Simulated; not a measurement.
# HgAg2I4, a composed functional: a self-consistent calculation at fixed positions

Program: an electronic-structure code (development build), plane waves with its own PAW datasets. The cell matches entry 1010459 of the Crystallography Open Database, at 0.975 times its volume per atom.

## Input

Lengths are in Å, energies in eV and positions fractional. Keys for the starting density, mixing and convergence are left out.

```yaml
crystal:
  lattice:
    - [6.28724, 0.0, 0.0]
    - [0.0, 6.28724, 0.0]
    - [0.0, 0.0, 6.28724]
  atoms:
    - { symbol: Hg, position: [0.0, 0.0, 0.0] }
    - { symbol: Ag, position: [0.0, 0.5, 0.5] }
    - { symbol: Ag, position: [0.5, 0.0, 0.5] }
    - { symbol: I, position: [0.27, 0.27, 0.225] }
    - { symbol: I, position: [0.27, 0.73, 0.775] }
    - { symbol: I, position: [0.73, 0.73, 0.225] }
    - { symbol: I, position: [0.73, 0.27, 0.775] }
kpoints:
  mp_grid: { grid: [3, 3, 3], shift: [0.0, 0.0, 0.0] }
magnetization:
  spin_polarized: false
scf:
  occupations: { method: fermi_dirac }
  lower_state_search: "off"
hamiltonian:
  pseudopotentials: { kind: paw }
  xc: { exchange: r2scan, correlation: pbesol }
basis:
  ecutwfc: 500
```

## Result

- Free energy: -59220.4609 eV per cell, -8460.0658 eV per atom (its zero depends on the PAW datasets)
- Energy extrapolated to zero smearing: -59220.4609 eV per cell
- Valence electrons: 126
- k-points at the start of the run: 6
- Spin: not polarised

Electrons near each atom are the smooth valence density's integral over a sphere (radii in Å: Hg 1.40, Ag 1.40, I 1.40). The spheres may overlap, only waves up to 11 Å⁻¹ are summed, and the values aren't ionic charges.

| Atom | Electrons |
|---|---|
| Hg 1 | 18.55 |
| Ag 2 | 18.00 |
| Ag 3 | 18.00 |
| I 4 | 15.13 |
| I 5 | 15.13 |
| I 6 | 15.13 |
| I 7 | 15.13 |

Long-wave Fourier components of the smooth valence density, as the integral over the cell of the density times exp(-iG·r), in electrons:

| h k l | d, Å | Re | Im |
|---|---|---|---|
| 0 0 1 | 6.287 | -7.26 | 0.00 |
| 0 1 0 | 6.287 | 10.2 | 0.00 |
| 1 0 0 | 6.287 | 10.2 | 0.00 |
| 0 1 1 | 4.446 | 14.7 | 0.00 |
| 0 1 -1 | 4.446 | 14.7 | 0.00 |
| 1 0 1 | 4.446 | 14.7 | 0.00 |
| 1 0 -1 | 4.446 | 14.7 | 0.00 |
| 1 1 0 | 4.446 | -14.5 | 0.00 |
| 1 -1 0 | 4.446 | -14.5 | 0.00 |
| 1 1 1 | 3.630 | 42.9 | 45.4 |
| 1 1 -1 | 3.630 | 42.9 | -45.4 |
| 1 -1 1 | 3.630 | 42.9 | -45.4 |
| 1 -1 -1 | 3.630 | 42.9 | 45.4 |
| 0 0 2 | 3.144 | -0.78 | 0.00 |

This state isn't known to be the ground state.
